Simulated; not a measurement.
# Bi2Cl2O2, PBE: a self-consistent calculation at fixed positions

Program: an electronic-structure code (development build), plane waves with its own PAW datasets. The cell is a known structure type with other elements put in, at an estimated volume. It was generated, and needn't be a real material.

## Input

Lengths are in Å, energies in eV and positions fractional. Keys for the starting density, mixing and convergence are left out.

```yaml
crystal:
  lattice:
    - [4.086248, 0.0, 0.0]
    - [0.0, 4.086248, 0.0]
    - [0.0, 0.0, 6.782127]
  atoms:
    - { symbol: Bi, position: [0.0, 0.5, 0.2077], spin: 0.1667 }
    - { symbol: Bi, position: [0.5, 0.0, 0.7923], spin: 0.1667 }
    - { symbol: Cl, position: [0.0, 0.5, 0.6524], spin: 0.1667 }
    - { symbol: Cl, position: [0.5, 0.0, 0.3476], spin: 0.1667 }
    - { symbol: O, position: [0.0, 0.0, 0.0], spin: 0.1667 }
    - { symbol: O, position: [0.5, 0.5, 0.0], spin: 0.1667 }
kpoints:
  mp_grid: { grid: [5, 5, 3], shift: [0.5, 0.5, 0.0] }
magnetization:
  spin_polarized: true
scf:
  occupations: { method: fermi_dirac, width: 0.0211 }
hamiltonian:
  pseudopotentials: { kind: paw }
  xc: pbe
basis:
  ecutwfc: 420
total_charge: -1.0
```

## Result

- Free energy: -28077.4127 eV per cell, -4679.5688 eV per atom (its zero depends on the PAW datasets)
- Energy extrapolated to zero smearing: -28077.4087 eV per cell
- Valence electrons: 57
- k-points at the start of the run: 12
- Spin: collinear
- Total spin moment of the cell: about 0.3 μB

Electrons near each atom are the smooth valence density's integral over a sphere (radii in Å: Bi 1.40, Cl 1.28, O 0.95). The spheres may overlap, only waves up to 11 Å⁻¹ are summed, and the values aren't ionic charges. The spin moments are the program's own, from other spheres that don't overlap.

| Atom | Electrons | Spin moment, μB |
|---|---|---|
| Bi 1 | 12.64 | 0.03 |
| Bi 2 | 12.64 | 0.03 |
| Cl 3 | 6.29 | 0.01 |
| Cl 4 | 6.29 | 0.01 |
| O 5 | 5.56 | 0.02 |
| O 6 | 5.56 | 0.02 |

Long-wave Fourier components of the smooth valence density, as its integral over the cell times exp(-iG·r), in electrons:

| h k l | d, Å | Re | Im |
|---|---|---|---|
| 0 0 1 | 6.782 | 11.2 | 0.00 |
| 0 1 1 | 3.500 | 0.00 | 10.5 |
| 0 1 -1 | 3.500 | 0.00 | -10.5 |
| 1 0 1 | 3.500 | 0.00 | -10.5 |
| 1 0 -1 | 3.500 | 0.00 | 10.5 |
| 0 0 2 | 3.391 | -8.31 | 0.00 |
| 1 1 0 | 2.889 | -13.0 | 0.00 |
| 1 -1 0 | 2.889 | -13.0 | 0.00 |
| 1 1 1 | 2.658 | 8.07 | 0.00 |
| 1 1 -1 | 2.658 | 8.07 | 0.00 |
| 1 -1 1 | 2.658 | 8.07 | 0.00 |
| 1 -1 -1 | 2.658 | 8.07 | 0.00 |
| 0 1 2 | 2.610 | 0.00 | 12.0 |
| 0 1 -2 | 2.610 | 0.00 | -12.0 |

This state isn't known to be the ground state.
